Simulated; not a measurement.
# Pr2Co2CrC, BLYP: a self-consistent calculation at fixed positions

Program: an electronic-structure code (development build), plane waves with its own PAW datasets. The cell is a known structure type with other elements put in, at an estimated volume. It was generated, and needn't be a real material.

## Input

Lengths are in Å, energies in eV and positions fractional. Keys for the starting density, mixing and convergence are left out.

```yaml
crystal:
  lattice:
    - [-2.013089, 2.981458, 4.311881]
    - [4.026177, 0.0, 0.0]
    - [2.013089, 2.981458, -4.311881]
  atoms:
    - { symbol: Pr, position: [0.19019, 0.69019, 0.80981], spin: 2, spin_axis: [-0.08516, -0.25868, -0.9622] }
    - { symbol: Pr, position: [0.80981, 0.30981, 0.19019], spin: 2, spin_axis: [0.42092, 0.54563, -0.72465] }
    - { symbol: Co, position: [0.29263, 0.0, 0.29263], spin: 3, spin_axis: [0.36616, 0.55843, 0.74437] }
    - { symbol: Co, position: [0.70737, 0.0, 0.70737], spin: 3, spin_axis: [-0.54587, 0.7283, -0.41425] }
    - { symbol: Cr, position: [0.5, 0.5, 0.5], spin: 3, spin_axis: [-0.46926, 0.23084, 0.85236] }
    - { symbol: C, position: [0.0, 0.0, 0.0] }
kpoints:
  mp_grid: { grid: [4, 5, 4], shift: [0.5, 0.0, 0.5] }
magnetization:
  noncollinear: true
  spin_orbit: false
scf:
  occupations: { method: fermi_dirac }
hamiltonian:
  pseudopotentials: { kind: paw }
  xc: blyp
basis:
  ecutwfc: 420
```

## Result

- Free energy: -27813.9497 eV per cell, -4635.6583 eV per atom (its zero depends on the PAW datasets)
- Energy extrapolated to zero smearing: -27813.7255 eV per cell
- Valence electrons: 78
- k-points at the start of the run: 80
- Spin: spinor wavefunctions
- Total spin moment of the cell: about (0.4, 0.4, -2.5) μB

Electrons near each atom are the smooth valence density's integral over a sphere (radii in Å: Pr 1.40, Co 1.39, Cr 1.40, C 1.06). The spheres may overlap, only waves up to 11 Å⁻¹ are summed, and the values aren't ionic charges. The spin moments are the program's own, under a smooth weight round each atom that overlaps its neighbours', so an atom can show some of a neighbour's spin and they needn't add up to the total.

| Atom | Electrons | Spin moment (x, y, z), μB |
|---|---|---|
| Pr 1 | 10.58 | 0.30, 0.29, -1.85 |
| Pr 2 | 10.58 | 0.30, 0.29, -1.85 |
| Co 3 | 17.44 | 0.01, 0.01, -0.03 |
| Co 4 | 17.44 | 0.01, 0.01, -0.04 |
| Cr 5 | 13.49 | -0.26, -0.26, 1.66 |
| C 6 | 4.15 | 0.01, 0.01, -0.06 |

Long-wave Fourier components of the smooth valence density, as its integral over the cell times exp(-iG·r), in electrons:

| h k l | d, Å | Re | Im |
|---|---|---|---|
| 0 0 1 | 4.905 | -9.82 | 0.00 |
| 1 0 0 | 4.905 | -9.82 | 0.00 |
| 1 0 -1 | 4.312 | 31.6 | 0.00 |
| 0 1 0 | 3.648 | 14.7 | 0.00 |
| 1 -1 -1 | 3.648 | 14.7 | 0.00 |
| 0 1 1 | 3.337 | -7.36 | 0.00 |
| 1 -1 0 | 3.337 | -7.36 | 0.00 |
| 1 0 1 | 2.982 | 1.34 | 0.00 |
| 0 1 -1 | 2.639 | 11.2 | 0.00 |
| 1 1 0 | 2.639 | 11.2 | 0.00 |
| 1 -1 -2 | 2.639 | 11.2 | 0.00 |
| 2 -1 -1 | 2.639 | 11.2 | 0.00 |
| 1 0 -2 | 2.589 | -20.6 | 0.00 |
| 2 0 -1 | 2.589 | -20.6 | 0.00 |

This state isn't known to be the ground state. An open f shell has many self-consistent states, and a run often ends in a higher one.
